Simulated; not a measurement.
# PdLi2O2, LDA with spin-orbit coupling: a self-consistent calculation at fixed positions

Program: an electronic-structure code (development build), plane waves with its own PAW datasets. The cell matches entry 1528454 of the Crystallography Open Database, at 1.034 times its volume per atom.

## Input

Lengths are in Å, energies in eV and positions fractional. Keys for the starting density, mixing and convergence are left out.

```yaml
crystal:
  lattice:
    - [0.0, 3.00883, 0.0]
    - [3.78253, 0.0, 0.0]
    - [1.891265, 1.504415, -4.730185]
  atoms:
    - { symbol: Pd, position: [0.0, 0.0, 0.0], spin: 1, spin_axis: [0.35605, 0.28322, -0.89051] }
    - { symbol: Li, position: [0.265, 0.265, 0.47] }
    - { symbol: Li, position: [0.735, 0.735, 0.53] }
    - { symbol: O, position: [0.643, 0.143, 0.714] }
    - { symbol: O, position: [0.357, 0.857, 0.286] }
kpoints:
  mp_grid: { grid: [6, 5, 4], shift: [0.5, 0.0, 0.5] }
magnetization:
  noncollinear: true
  spin_orbit: true
scf:
  occupations: { method: fermi_dirac }
hamiltonian:
  pseudopotentials: { kind: paw_fr }
  xc: lda
basis:
  ecutwfc: 420
```

## Result

- Free energy: -8362.1201 eV per cell, -1672.4240 eV per atom (its zero depends on the PAW datasets)
- Energy extrapolated to zero smearing: -8362.1198 eV per cell
- Valence electrons: 36
- k-points at the start of the run: 60
- Spin: spinor wavefunctions, with every site's spin moment under 0.01 μB

Electrons near each atom are the smooth valence density's integral over a sphere (radii in Å: Pd 1.40, Li 1.40, O 0.95). The spheres may overlap, only waves up to 11 Å⁻¹ are summed, and the values aren't ionic charges.

| Atom | Electrons |
|---|---|
| Pd 1 | 17.64 |
| Li 2 | 3.79 |
| Li 3 | 3.79 |
| O 4 | 5.68 |
| O 5 | 5.68 |

Long-wave Fourier components of the smooth valence density, as its integral over the cell times exp(-iG·r), in electrons:

| h k l | d, Å | Re | Im |
|---|---|---|---|
| 0 0 1 | 4.730 | 7.84 | 0.00 |
| 0 1 0 | 3.512 | 18.5 | 0.00 |
| 0 1 1 | 3.512 | 18.5 | 0.00 |
| 1 0 0 | 2.867 | 5.50 | 0.00 |
| 1 0 1 | 2.867 | 5.50 | 0.00 |
| 0 1 2 | 2.422 | 3.50 | 0.00 |
| 0 1 -1 | 2.422 | 3.50 | 0.00 |
| 0 0 2 | 2.365 | 5.86 | 0.00 |
| 1 1 1 | 2.355 | 5.19 | 0.00 |
| 1 -1 0 | 2.355 | 5.19 | 0.00 |
| 1 0 2 | 2.177 | 15.4 | 0.00 |
| 1 0 -1 | 2.177 | 15.4 | 0.00 |
| 1 1 0 | 2.108 | 6.46 | 0.00 |
| 1 1 2 | 2.108 | 6.46 | 0.00 |

This state isn't known to be the ground state.
